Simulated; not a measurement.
# NC5H9, r2SCAN: a self-consistent calculation at fixed positions

Program: an electronic-structure code (development build), plane waves with its own PAW datasets. The system is an isolated atom, molecule or cluster in a periodic box.

## Input

Lengths are in Å, energies in eV and positions fractional. Keys for the starting density, mixing and convergence are left out.

```yaml
crystal:
  lattice:
    - [12.82846, 0.0, 0.0]
    - [0.0, 13.792464, 0.0]
    - [0.0, 0.0, 14.344807]
  atoms:
    - { symbol: "N", position: [0.392915972, 0.546663252, 0.500492521] }
    - { symbol: C, position: [0.452892989, 0.574844062, 0.405366929] }
    - { symbol: C, position: [0.542406299, 0.511784691, 0.403769328] }
    - { symbol: C, position: [0.541878715, 0.436722072, 0.478608502] }
    - { symbol: C, position: [0.450390265, 0.461218137, 0.525095403] }
    - { symbol: C, position: [0.42570092, 0.405113177, 0.614193422] }
    - { symbol: H, position: [0.406099943, 0.596087298, 0.543662802] }
    - { symbol: H, position: [0.474839596, 0.65202678, 0.41578502] }
    - { symbol: H, position: [0.408381303, 0.571538116, 0.348669179] }
    - { symbol: H, position: [0.547068242, 0.475513143, 0.334574613] }
    - { symbol: H, position: [0.62587807, 0.558271013, 0.402840932] }
    - { symbol: H, position: [0.59366199, 0.390569145, 0.493507502] }
    - { symbol: H, position: [0.37412193, 0.34797322, 0.597118667] }
    - { symbol: H, position: [0.38181884, 0.455015759, 0.665425387] }
    - { symbol: H, position: [0.499179449, 0.382125616, 0.647972526] }
kpoints:
  mp_grid: { grid: [1, 1, 1], shift: [0.0, 0.0, 0.0] }
magnetization:
  spin_polarized: false
scf:
  occupations: { method: fermi_dirac }
  lower_state_search: "off"
hamiltonian:
  pseudopotentials: { kind: paw }
  xc: r2scan
basis:
  ecutwfc: 500
```

## Result

- Free energy: -1785.3486 eV per cell, -119.0232 eV per atom (its zero depends on the PAW datasets)
- Energy extrapolated to zero smearing: -1785.3486 eV per cell
- Valence electrons: 34
- k-points at the start of the run: 1
- Spin: not polarised

Electrons near each atom are the smooth valence density's integral over a sphere (radii in Å: N 1.02, C 1.06, H 0.66). The spheres may overlap, only waves up to 11 Å⁻¹ are summed, and the values aren't ionic charges.

| Atom | Electrons |
|---|---|
| N 1 | 5.45 |
| C 2 | 4.73 |
| C 3 | 4.68 |
| C 4 | 4.75 |
| C 5 | 4.66 |
| C 6 | 4.59 |
| H 7 | 1.13 |
| H 8 | 0.87 |
| H 9 | 1.02 |
| H 10 | 0.87 |
| H 11 | 0.73 |
| H 12 | 1.07 |
| H 13 | 0.92 |
| H 14 | 0.81 |
| H 15 | 0.86 |

Long-wave Fourier components of the smooth valence density, as its integral over the cell times exp(-iG·r), in electrons:

| h k l | d, Å | Re | Im |
|---|---|---|---|
| 0 0 1 | 14.345 | -28.6 | -2.05 |
| 0 1 0 | 13.793 | -29.8 | -1.59 |
| 1 0 0 | 12.829 | -29.5 | -6.19 |
| 0 1 1 | 9.942 | 29.4 | 3.41 |
| 0 1 -1 | 9.942 | 20.9 | -1.25 |
| 1 0 1 | 9.562 | 27.4 | 7.39 |
| 1 0 -1 | 9.562 | 22.2 | 3.03 |
| 1 1 0 | 9.393 | 26.3 | 6.70 |
| 1 -1 0 | 9.393 | 25.5 | 3.71 |
| 1 1 1 | 7.859 | -28.5 | -9.36 |
| 1 1 -1 | 7.859 | -16.5 | -1.67 |
| 1 -1 1 | 7.859 | -19.7 | -4.24 |
| 1 -1 -1 | 7.859 | -22.6 | -2.50 |
| 0 0 2 | 7.172 | 16.2 | 3.45 |

This state isn't known to be the ground state.
